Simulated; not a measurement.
# Ca6Cu2Ge6As, a composed functional: a self-consistent calculation at fixed positions

Program: an electronic-structure code (development build), plane waves with its own PAW datasets. The cell is a crystal's, with a point defect. It was generated, and needn't be a real material.

## Input

Lengths are in Å, energies in eV and positions fractional. Keys for the starting density, mixing and convergence are left out.

```yaml
crystal:
  lattice:
    - [0.036189, 4.232486, -0.06079]
    - [6.690841, -2.059719, 0.054294]
    - [0.766843, 0.171253, -12.040218]
  atoms:
    - { symbol: Ca, position: [0.617637, 0.270597, 0.009861] }
    - { symbol: Ca, position: [0.294211, 0.68886, 0.038021] }
    - { symbol: Ca, position: [0.408904, 0.898312, 0.726873] }
    - { symbol: Ca, position: [0.522214, 0.073802, 0.295271] }
    - { symbol: Ca, position: [0.258779, 0.43442, 0.718859] }
    - { symbol: Ca, position: [0.802852, 0.578358, 0.300476] }
    - { symbol: Cu, position: [0.841188, 0.650801, 0.635117] }
    - { symbol: Cu, position: [0.116631, 0.338233, 0.390946] }
    - { symbol: Ge, position: [0.838888, 0.641519, 0.80838] }
    - { symbol: Ge, position: [0.188219, 0.346793, 0.164096] }
    - { symbol: Ge, position: [0.007525, 0.971438, 0.893278] }
    - { symbol: Ge, position: [0.001678, 0.994596, 0.094389] }
    - { symbol: Ge, position: [0.646667, 0.320651, 0.513886] }
    - { symbol: Ge, position: [0.359785, 0.692579, 0.484288] }
    - { symbol: As, position: [0.935014, 0.008754, 0.505199] }
kpoints:
  mp_grid: { grid: [5, 3, 2], shift: [0.5, 0.0, 0.5] }
magnetization:
  spin_polarized: false
scf:
  occupations: { method: fermi_dirac }
  lower_state_search: "off"
hamiltonian:
  pseudopotentials: { kind: paw }
  xc: { exchange: r2scan, correlation: pbesol }
basis:
  ecutwfc: 500
```

## Result

- Free energy: -54948.1698 eV per cell, -3663.2113 eV per atom (its zero depends on the PAW datasets)
- Energy extrapolated to zero smearing: -54948.1058 eV per cell
- Valence electrons: 197
- k-points at the start of the run: 15
- Spin: not polarised

Electrons near each atom are the smooth valence density's integral over a sphere (radii in Å: Ca 1.40, Cu 1.40, Ge 1.40, As 1.40). The spheres may overlap, only waves up to 11 Å⁻¹ are summed, and the values aren't ionic charges.

| Atom | Electrons |
|---|---|
| Ca 1 | 8.50 |
| Ca 2 | 8.48 |
| Ca 3 | 8.54 |
| Ca 4 | 8.41 |
| Ca 5 | 8.54 |
| Ca 6 | 8.49 |
| Cu 7 | 18.88 |
| Cu 8 | 18.65 |
| Ge 9 | 13.50 |
| Ge 10 | 13.19 |
| Ge 11 | 13.10 |
| Ge 12 | 13.16 |
| Ge 13 | 12.88 |
| Ge 14 | 12.81 |
| As 15 | 13.96 |

Long-wave Fourier components of the smooth valence density, as its integral over the cell times exp(-iG·r), in electrons:

| h k l | d, Å | Re | Im |
|---|---|---|---|
| 0 0 1 | 12.039 | -24.7 | 2.17 |
| 0 1 0 | 6.696 | -11.4 | 2.47 |
| 0 0 2 | 6.020 | 17.9 | -3.89 |
| 0 1 1 | 6.006 | -16.9 | -0.48 |
| 0 1 -1 | 5.709 | 57.9 | 4.02 |
| 0 1 2 | 4.616 | 24.9 | -5.68 |
| 0 1 -2 | 4.349 | 6.18 | -12.7 |
| 1 0 0 | 4.052 | 32.7 | 1.04 |
| 1 -1 0 | 4.017 | 21.9 | -2.11 |
| 0 0 3 | 4.013 | -11.4 | -20.4 |
| 1 0 1 | 3.894 | -14.8 | -9.05 |
| 1 -1 1 | 3.820 | 36.4 | -4.01 |
| 1 -1 -1 | 3.800 | -19.0 | -13.3 |
| 1 0 -1 | 3.789 | 25.2 | -11.1 |

This state isn't known to be the ground state.
